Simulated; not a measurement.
# F18Cd3Pd3, a composed functional: a self-consistent calculation at fixed positions

Program: an electronic-structure code (development build), plane waves with its own PAW datasets. The cell is a slab in vacuum. It was generated, and needn't be a real material.

## Input

Lengths are in Å, energies in eV and positions fractional. Keys for the starting density, mixing and convergence are left out.

```yaml
crystal:
  lattice:
    - [5.035399, 0.0, 0.0]
    - [-2.533053, -4.349731, 0.0]
    - [0.0, 0.0, 26.506792]
  atoms:
    - { symbol: F, position: [0.273398, 0.025493, 0.106774] }
    - { symbol: F, position: [0.623407, 0.813413, 0.284786] }
    - { symbol: F, position: [0.920531, 0.462148, 0.451731] }
    - { symbol: F, position: [0.572966, 0.713307, 0.110898] }
    - { symbol: F, position: [0.929903, 0.434087, 0.271861] }
    - { symbol: F, position: [0.267856, 0.097495, 0.463064] }
    - { symbol: F, position: [0.950433, 0.364012, 0.115274] }
    - { symbol: F, position: [0.304566, 0.041121, 0.273957] }
    - { symbol: F, position: [0.629942, 0.753033, 0.460921] }
    - { symbol: F, position: [0.917241, 0.662806, 0.024813] }
    - { symbol: F, position: [0.293748, 0.43716, 0.192402] }
    - { symbol: F, position: [0.597748, 0.073555, 0.359788] }
    - { symbol: F, position: [0.602204, 0.02988, 0.027712] }
    - { symbol: F, position: [0.989311, 0.757348, 0.186209] }
    - { symbol: F, position: [0.279434, 0.471588, 0.366603] }
    - { symbol: F, position: [0.279952, 0.393612, 0.019821] }
    - { symbol: F, position: [0.580212, 0.075653, 0.199278] }
    - { symbol: F, position: [0.871033, 0.72167, 0.374148] }
    - { symbol: Cd, position: [0.580956, 0.376485, 0.067016] }
    - { symbol: Cd, position: [0.932444, 0.079405, 0.24109] }
    - { symbol: Cd, position: [0.279349, 0.769817, 0.414699] }
    - { symbol: Pd, position: [0.260789, 0.724805, 0.155688] }
    - { symbol: Pd, position: [0.618797, 0.42912, 0.319357] }
    - { symbol: Pd, position: [0.973051, 0.138679, 0.497274] }
kpoints:
  mp_grid: { grid: [4, 4, 1], shift: [0.0, 0.0, 0.0] }
magnetization:
  spin_polarized: false
scf:
  occupations: { method: fermi_dirac, width: 0.1484 }
  lower_state_search: "off"
hamiltonian:
  pseudopotentials: { kind: paw }
  xc: { exchange: r2scan, correlation: pbe }
basis:
  ecutwfc: 500
```

## Result

- Free energy: -60313.0549 eV per cell, -2513.0440 eV per atom (its zero depends on the PAW datasets)
- Energy extrapolated to zero smearing: -60312.5775 eV per cell
- Valence electrons: 240
- k-points at the start of the run: 10
- Spin: not polarised

Electrons near each atom are the smooth valence density's integral over a sphere (radii in Å: F 0.96, Cd 1.40, Pd 1.40). The spheres may overlap, only waves up to 11 Å⁻¹ are summed, and the values aren't ionic charges.

| Atom | Electrons |
|---|---|
| F 1 | 6.76 |
| F 2 | 6.77 |
| F 3 | 6.75 |
| F 4 | 6.73 |
| F 5 | 6.75 |
| F 6 | 6.78 |
| F 7 | 6.66 |
| F 8 | 6.67 |
| F 9 | 6.69 |
| F 10 | 6.58 |
| F 11 | 6.78 |
| F 12 | 6.68 |
| F 13 | 6.52 |
| F 14 | 6.93 |
| F 15 | 6.71 |
| F 16 | 6.55 |
| F 17 | 6.72 |
| F 18 | 6.68 |
| Cd 19 | 19.13 |
| Cd 20 | 19.22 |
| Cd 21 | 19.07 |
| Pd 22 | 18.48 |
| Pd 23 | 17.02 |
| Pd 24 | 17.18 |

Long-wave Fourier components of the smooth valence density, as its integral over the cell times exp(-iG·r), in electrons:

| h k l | d, Å | Re | Im |
|---|---|---|---|
| 0 0 1 | 26.507 | -6.76 | -147 |
| 0 0 2 | 13.253 | 6.89 | -4.01 |
| 0 0 3 | 8.836 | -11.6 | -44.0 |
| 0 0 4 | 6.627 | 14.1 | 0.22 |
| 0 0 5 | 5.301 | -8.75 | -33.9 |
| 0 0 6 | 4.418 | 3.17 | 1.36 |
| 1 -1 0 | 4.365 | -10.4 | 0.62 |
| 1 0 0 | 4.351 | -4.08 | -2.24 |
| 0 1 0 | 4.350 | -2.06 | 0.79 |
| 1 -1 1 | 4.307 | -3.30 | -5.27 |
| 1 -1 -1 | 4.307 | -0.66 | -27.6 |
| 1 0 1 | 4.294 | -20.4 | 8.15 |
| 1 0 -1 | 4.294 | -18.7 | -3.88 |
| 0 1 1 | 4.292 | -10.4 | -4.35 |

This state isn't known to be the ground state.
